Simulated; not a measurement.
# AsB4O8F2, PBE: a self-consistent calculation at fixed positions

Program: an electronic-structure code (development build), plane waves with its own PAW datasets. The cell is a crystal's, with a point defect. It was generated, and needn't be a real material.

## Input

Lengths are in Å, energies in eV and positions fractional. Keys for the starting density, mixing and convergence are left out.

```yaml
crystal:
  lattice:
    - [4.33385, -0.015655, 0.059861]
    - [-1.632339, 5.973797, 0.021377]
    - [-0.526367, -0.466139, 6.591717]
  atoms:
    - { symbol: As, position: [0.648161, 0.411456, 0.694323] }
    - { symbol: B, position: [0.030239, 0.956533, 0.283351] }
    - { symbol: B, position: [0.978102, 0.044893, 0.716793] }
    - { symbol: O, position: [0.334984, 0.961638, 0.288835] }
    - { symbol: O, position: [0.642248, 0.016027, 0.697187] }
    - { symbol: F, position: [0.532359, 0.258654, 0.096764] }
    - { symbol: F, position: [0.458206, 0.758262, 0.906445] }
    - { symbol: O, position: [0.81863, 0.72688, 0.272747] }
    - { symbol: O, position: [0.165686, 0.268565, 0.720168] }
    - { symbol: B, position: [0.615431, 0.176383, 0.273228] }
    - { symbol: B, position: [0.405462, 0.825695, 0.725566] }
    - { symbol: O, position: [0.590657, 0.357021, 0.412613] }
    - { symbol: O, position: [0.456981, 0.672033, 0.598924] }
    - { symbol: O, position: [0.920582, 0.123232, 0.300441] }
    - { symbol: O, position: [0.092628, 0.872026, 0.706929] }
kpoints:
  mp_grid: { grid: [4, 3, 3], shift: [0.0, 0.0, 0.0] }
magnetization:
  spin_polarized: false
scf:
  occupations: { method: tetrahedron }
  lower_state_search: "off"
hamiltonian:
  pseudopotentials: { kind: paw }
  xc: pbe
basis:
  ecutwfc: 420
```

## Result

- Free energy: -11633.4957 eV per cell, -775.5664 eV per atom (its zero depends on the PAW datasets)
- Valence electrons: 89
- k-points at the start of the run: 19
- Spin: not polarised

Electrons near each atom are the smooth valence density's integral over a sphere (radii in Å: As 1.40, B 1.15, O 0.95, F 0.96). The spheres may overlap, only waves up to 11 Å⁻¹ are summed, and the values aren't ionic charges.

| Atom | Electrons |
|---|---|
| As 1 | 13.86 |
| B 2 | 5.89 |
| B 3 | 5.39 |
| O 4 | 5.90 |
| O 5 | 6.01 |
| F 6 | 6.84 |
| F 7 | 6.89 |
| O 8 | 5.42 |
| O 9 | 5.74 |
| B 10 | 5.35 |
| B 11 | 6.85 |
| O 12 | 5.73 |
| O 13 | 5.76 |
| O 14 | 6.08 |
| O 15 | 6.04 |

Long-wave Fourier components of the smooth valence density, as its integral over the cell times exp(-iG·r), in electrons:

| h k l | d, Å | Re | Im |
|---|---|---|---|
| 0 0 1 | 6.602 | -13.0 | 12.6 |
| 0 1 0 | 5.956 | 6.53 | -5.45 |
| 0 1 -1 | 4.569 | 5.84 | 10.9 |
| 0 1 1 | 4.289 | -1.10 | -6.34 |
| 1 0 0 | 4.164 | -19.8 | 9.66 |
| 1 -1 0 | 3.951 | 3.37 | -11.2 |
| 1 0 -1 | 3.656 | -4.23 | 2.30 |
| 1 -1 -1 | 3.442 | 2.88 | 2.97 |
| 1 0 1 | 3.401 | 0.35 | -11.0 |
| 1 -1 1 | 3.341 | -10.7 | 3.14 |
| 0 0 2 | 3.301 | -29.6 | -7.72 |
| 1 1 0 | 3.047 | 18.5 | -7.00 |
| 0 2 0 | 2.978 | -9.58 | 11.5 |
| 0 1 -2 | 2.968 | -3.63 | -1.98 |

This state isn't known to be the ground state.
